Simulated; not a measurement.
# KYbS2, a composed functional: a self-consistent calculation at fixed positions

Program: an electronic-structure code (development build), plane waves with its own PAW datasets. The cell is disordered. It was generated, and needn't be a real material.

## Input

Lengths are in Å, energies in eV and positions fractional. Keys for the starting density, mixing and convergence are left out.

```yaml
crystal:
  lattice:
    - [4.888762, 0.3854, -0.388985]
    - [0.272914, 4.067641, 0.529774]
    - [-0.68658, -0.092557, 5.368443]
  atoms:
    - { symbol: K, position: [0.284316, 0.859559, 0.690701] }
    - { symbol: Yb, position: [0.427194, 0.279856, 0.193085] }
    - { symbol: S, position: [0.955946, 0.8842, 0.092935] }
    - { symbol: S, position: [0.761779, 0.67936, 0.454641] }
kpoints:
  mp_grid: { grid: [4, 5, 4], shift: [0.5, 0.5, 0.5] }
magnetization:
  spin_polarized: false
scf:
  occupations: { method: cold, width: 0.0104 }
  lower_state_search: "off"
hamiltonian:
  pseudopotentials: { kind: paw }
  xc: { exchange: { rpw86: 0.28, slater: 0.72 }, correlation: pbesol }
basis:
  ecutwfc: 420
```

## Result

- Free energy: -16851.3928 eV per cell, -4212.8482 eV per atom (its zero depends on the PAW datasets)
- Energy extrapolated to zero smearing: -16851.3927 eV per cell
- Valence electrons: 45
- k-points at the start of the run: 40
- Spin: not polarised

Electrons near each atom are the smooth valence density's integral over a sphere (radii in Å: K 1.40, Yb 1.40, S 1.32). The spheres may overlap, only waves up to 11 Å⁻¹ are summed, and the values aren't ionic charges.

| Atom | Electrons |
|---|---|
| K 1 | 7.93 |
| Yb 2 | 22.01 |
| S 3 | 5.17 |
| S 4 | 5.23 |

Long-wave Fourier components of the smooth valence density, as its integral over the cell times exp(-iG·r), in electrons:

| h k l | d, Å | Re | Im |
|---|---|---|---|
| 0 0 1 | 5.249 | 4.01 | -16.6 |
| 1 0 0 | 4.753 | -14.8 | -9.81 |
| 0 1 0 | 4.038 | 1.70 | -7.69 |
| 1 0 -1 | 3.993 | -1.92 | -16.2 |
| 0 1 1 | 3.430 | -17.4 | -3.19 |
| 1 1 0 | 3.351 | -2.39 | 13.9 |
| 1 0 1 | 3.188 | -3.82 | 8.85 |
| 0 1 -1 | 3.011 | 17.7 | -13.1 |
| 1 1 -1 | 2.885 | -18.2 | 2.71 |
| 1 -1 0 | 2.861 | 9.35 | -17.1 |
| 1 -1 -1 | 2.796 | 15.3 | 11.0 |
| 1 1 1 | 2.767 | 18.6 | 15.4 |
| 0 0 2 | 2.625 | -12.2 | -13.7 |
| 1 0 -2 | 2.550 | 19.4 | 2.05 |

This state isn't known to be the ground state.
